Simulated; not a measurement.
# AgHo, ωPBEh: a self-consistent calculation at fixed positions

Program: an electronic-structure code (development build), plane waves with its own PAW datasets. The cell is a known structure type with other elements put in, at an estimated volume. It was generated, and needn't be a real material.

## Input

Lengths are in Å, energies in eV and positions fractional. Keys for the starting density, mixing and convergence are left out.

```yaml
crystal:
  lattice:
    - [3.616594, 0.0, 0.0]
    - [0.0, 3.616594, 0.0]
    - [0.0, 0.0, 3.616594]
  atoms:
    - { symbol: Ag, position: [0.0, 0.0, 0.0] }
    - { symbol: Ho, position: [0.5, 0.5, 0.5] }
kpoints:
  mp_grid: { grid: [3, 3, 3], shift: [0, 0, 0] }
magnetization:
  spin_polarized: false
scf:
  occupations: { method: fermi_dirac }
hamiltonian:
  pseudopotentials: { kind: paw }
  xc: wpbeh
basis:
  ecutwfc: 420
```

## Result

The hybrid ran on the mesh above. Its free energy and density were then corrected to a 5×5×5 mesh, by adding the change that a PBE run showed between the two meshes.

- Free energy: -18898.8221 eV per cell, -9449.4111 eV per atom (its zero depends on the PAW datasets)
- Valence electrons: 40
- Spin: not polarised

Electrons near each atom are the smooth valence density's integral over a sphere (radii in Å: Ag 1.40, Ho 1.40). The spheres may overlap, only waves up to 11 Å⁻¹ are summed, and the values aren't ionic charges.

| Atom | Electrons |
|---|---|
| Ag 1 | 18.20 |
| Ho 2 | 18.77 |

Long-wave Fourier components of the smooth valence density, as its integral over the cell times exp(-iG·r), in electrons:

| h k l | d, Å | Re | Im |
|---|---|---|---|
| 0 0 1 | 3.617 | -0.79 | 0.00 |
| 0 1 0 | 3.617 | -0.76 | 0.00 |
| 1 0 0 | 3.617 | -0.76 | 0.00 |
| 0 1 1 | 2.557 | 23.0 | 0.00 |
| 0 1 -1 | 2.557 | 23.0 | 0.00 |
| 1 0 1 | 2.557 | 23.0 | 0.00 |
| 1 0 -1 | 2.557 | 23.0 | 0.00 |
| 1 1 0 | 2.557 | 22.9 | 0.00 |
| 1 -1 0 | 2.557 | 23.0 | 0.00 |
| 1 1 1 | 2.088 | -1.11 | 0.00 |
| 1 1 -1 | 2.088 | -1.11 | 0.00 |
| 1 -1 1 | 2.088 | -1.09 | 0.00 |
| 1 -1 -1 | 2.088 | -1.09 | 0.00 |
| 0 0 2 | 1.808 | 15.3 | 0.00 |

A later search on this cell and these settings reached a state 303 meV per atom lower, so the state above isn't the ground state.
